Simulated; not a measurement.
# LaFeGe3, a composed functional: a self-consistent calculation at fixed positions

Program: an electronic-structure code (development build), plane waves with its own PAW datasets. The cell is disordered. It was generated, and needn't be a real material.

## Input

Lengths are in Å, energies in eV and positions fractional. Keys for the starting density, mixing and convergence are left out.

```yaml
crystal:
  lattice:
    - [4.196416, -0.014938, 0.622304]
    - [-0.076016, 5.400366, -0.375321]
    - [0.161898, 0.712994, 4.501591]
  atoms:
    - { symbol: La, position: [0.627409, 0.253644, 0.247592] }
    - { symbol: Fe, position: [0.233796, 0.607887, 0.745721] }
    - { symbol: Ge, position: [0.200163, 0.119557, 0.828625] }
    - { symbol: Ge, position: [0.003412, 0.722992, 0.277344] }
    - { symbol: Ge, position: [0.738304, 0.865744, 0.756127] }
kpoints:
  mp_grid: { grid: [4, 4, 4], shift: [0.0, 0.0, 0.0] }
magnetization:
  spin_polarized: false
scf:
  occupations: { method: fermi_dirac }
  lower_state_search: "off"
hamiltonian:
  pseudopotentials: { kind: paw }
  xc: { exchange: rpw86, correlation: none }
basis:
  ecutwfc: 420
```

## Result

- Free energy: -23544.7275 eV per cell, -4708.9455 eV per atom (its zero depends on the PAW datasets)
- Energy extrapolated to zero smearing: -23544.6427 eV per cell
- Valence electrons: 69
- k-points at the start of the run: 36
- Spin: not polarised

Electrons near each atom are the smooth valence density's integral over a sphere (radii in Å: La 1.40, Fe 1.40, Ge 1.40). The spheres may overlap, only waves up to 11 Å⁻¹ are summed, and the values aren't ionic charges.

| Atom | Electrons |
|---|---|
| La 1 | 8.29 |
| Fe 2 | 15.64 |
| Ge 3 | 13.16 |
| Ge 4 | 13.03 |
| Ge 5 | 13.19 |

Long-wave Fourier components of the smooth valence density, as its integral over the cell times exp(-iG·r), in electrons:

| h k l | d, Å | Re | Im |
|---|---|---|---|
| 0 1 0 | 5.388 | 3.68 | 14.1 |
| 0 0 1 | 4.467 | 3.71 | 17.4 |
| 1 0 0 | 4.170 | 11.0 | -8.55 |
| 0 1 1 | 3.609 | 0.22 | 0.74 |
| 1 0 1 | 3.370 | 13.4 | -7.42 |
| 1 -1 0 | 3.370 | 2.32 | -2.41 |
| 0 1 -1 | 3.291 | 8.07 | -10.8 |
| 1 1 0 | 3.229 | -4.05 | 20.1 |
| 1 1 1 | 2.903 | 2.10 | -12.1 |
| 1 -1 1 | 2.813 | -17.5 | 9.60 |
| 1 0 -1 | 2.804 | -12.1 | 0.34 |
| 0 2 0 | 2.694 | -9.95 | -13.6 |
| 1 -1 -1 | 2.582 | 25.0 | -9.87 |
| 0 2 1 | 2.409 | 7.55 | 8.92 |

This state isn't known to be the ground state.
